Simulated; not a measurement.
# Mg3Dy, a composed functional: a self-consistent calculation at fixed positions

Program: an electronic-structure code (development build), plane waves with its own PAW datasets. The cell matches entry 1524761 of the Crystallography Open Database, at 1.010 times its volume per atom.

## Input

Lengths are in Å, energies in eV and positions fractional. Keys for the starting density, mixing and convergence are left out.

```yaml
crystal:
  lattice:
    - [0.0, 3.645312, 3.645312]
    - [3.645312, 0.0, 3.645312]
    - [3.645312, 3.645312, 0.0]
  atoms:
    - { symbol: Mg, position: [0.5, 0.5, 0.5] }
    - { symbol: Mg, position: [0.25, 0.25, 0.25] }
    - { symbol: Mg, position: [0.75, 0.75, 0.75] }
    - { symbol: Dy, position: [0.0, 0.0, 0.0] }
kpoints:
  mp_grid: { grid: [3, 3, 3], shift: [0, 0, 0] }
magnetization:
  spin_polarized: false
scf:
  occupations: { method: fermi_dirac, width: 0.0292 }
hamiltonian:
  pseudopotentials: { kind: paw }
  xc:
    exchange: hjs_pbesol
    correlation: pbesol
    exx: { coeff: 0.231, omega: 0.23 }
basis:
  ecutwfc: 420
```

## Result

The hybrid ran on the mesh above. Its free energy and density were then corrected to a 4×4×4 mesh, by adding the change that a PBEsol run showed between the two meshes.

- Free energy: -16264.3864 eV per cell, -4066.0966 eV per atom (its zero depends on the PAW datasets)
- Valence electrons: 50
- Spin: not polarised

Electrons near each atom are the smooth valence density's integral over a sphere (radii in Å: Mg 1.40, Dy 1.40). The spheres may overlap, only waves up to 11 Å⁻¹ are summed, and the values aren't ionic charges.

| Atom | Electrons |
|---|---|
| Mg 1 | 8.92 |
| Mg 2 | 8.95 |
| Mg 3 | 8.95 |
| Dy 4 | 17.94 |

Long-wave Fourier components of the smooth valence density, as its integral over the cell times exp(-iG·r), in electrons:

| h k l | d, Å | Re | Im |
|---|---|---|---|
| 0 0 1 | 4.209 | 7.19 | 0.00 |
| 0 1 0 | 4.209 | 7.19 | 0.00 |
| 1 0 0 | 4.209 | 7.19 | 0.00 |
| 1 1 1 | 4.209 | 7.19 | 0.00 |
| 0 1 1 | 3.645 | 6.60 | 0.00 |
| 1 0 1 | 3.645 | 6.60 | 0.00 |
| 1 1 0 | 3.645 | 6.68 | 0.00 |
| 0 1 -1 | 2.578 | 31.1 | 0.00 |
| 1 0 -1 | 2.578 | 31.1 | 0.00 |
| 1 1 2 | 2.578 | 31.0 | 0.00 |
| 1 2 1 | 2.578 | 31.1 | 0.00 |
| 1 -1 0 | 2.578 | 31.0 | 0.00 |
| 2 1 1 | 2.578 | 31.1 | 0.00 |
| 0 1 2 | 2.198 | 3.78 | 0.00 |

This state isn't known to be the ground state.
